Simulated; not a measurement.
# SiCo2Fe, PBEsol: a self-consistent calculation at fixed positions

Program: an electronic-structure code (development build), plane waves with its own PAW datasets. The cell is a known structure type with other elements put in, at an estimated volume. It was generated, and needn't be a real material.

## Input

Lengths are in Å, energies in eV and positions fractional. Keys for the starting density, mixing and convergence are left out.

```yaml
crystal:
  lattice:
    - [0.0, 2.79076335, 2.79076335]
    - [2.79076335, 0.0, 2.79076335]
    - [2.79076335, 2.79076335, 0.0]
  atoms:
    - { symbol: Si, position: [0.5, 0.5, 0.5] }
    - { symbol: Co, position: [0.25, 0.25, 0.25], spin: 3, spin_axis: [1.0, 0.0, 0.0] }
    - { symbol: Co, position: [0.75, 0.75, 0.75], spin: 3, spin_axis: [-0.5, 0.86602, 0.0] }
    - { symbol: Fe, position: [0.0, 0.0, 0.0], spin: 4, spin_axis: [-0.49999, -0.86603, 0.0] }
kpoints:
  mp_grid: { grid: [6, 6, 6], shift: [0.0, 0.0, 0.0] }
magnetization:
  noncollinear: true
  spin_orbit: false
scf:
  occupations: { method: fermi_dirac, width: 0.031 }
hamiltonian:
  pseudopotentials: { kind: paw }
  xc: pbesol
basis:
  ecutwfc: 420
```

## Result

- Free energy: -15257.9070 eV per cell, -3814.4768 eV per atom (its zero depends on the PAW datasets)
- Energy extrapolated to zero smearing: -15257.9017 eV per cell
- Valence electrons: 54
- k-points at the start of the run: 16
- Spin: spinor wavefunctions
- Total spin moment of the cell: about (-2.8, -4.7, 0.0) μB

Electrons near each atom are the smooth valence density's integral over a sphere (radii in Å: Si 1.40, Co 1.39, Fe 1.40). The spheres may overlap, only waves up to 11 Å⁻¹ are summed, and the values aren't ionic charges. The spin moments are the program's own, under a smooth weight round each atom that overlaps its neighbours', so an atom can show some of a neighbour's spin and they needn't add up to the total.

| Atom | Electrons | Spin moment (x, y, z), μB |
|---|---|---|
| Si 1 | 3.85 | -0.02, -0.04, 0.00 |
| Co 2 | 17.14 | -0.68, -1.17, 0.00 |
| Co 3 | 17.14 | -0.68, -1.17, 0.00 |
| Fe 4 | 16.03 | -1.35, -2.30, 0.00 |

Long-wave Fourier components of the smooth valence density, as its integral over the cell times exp(-iG·r), in electrons:

| h k l | d, Å | Re | Im |
|---|---|---|---|
| 1 1 1 | 3.223 | 10.6 | 0.00 |
| 0 0 1 | 3.223 | 10.6 | 0.00 |
| 0 1 0 | 3.223 | 10.6 | 0.00 |
| 1 0 0 | 3.223 | 10.6 | 0.00 |
| 0 1 1 | 2.791 | -12.5 | 0.00 |
| 1 0 1 | 2.791 | -12.5 | 0.00 |
| 1 1 0 | 2.791 | -12.5 | 0.00 |
| 0 1 -1 | 1.973 | 27.0 | 0.00 |
| 1 0 -1 | 1.973 | 27.0 | 0.00 |
| 1 1 2 | 1.973 | 27.0 | 0.00 |
| 1 2 1 | 1.973 | 27.0 | 0.00 |
| 1 -1 0 | 1.973 | 27.0 | 0.00 |
| 2 1 1 | 1.973 | 27.0 | 0.00 |
| 1 2 2 | 1.683 | 7.08 | 0.00 |

This state isn't known to be the ground state.
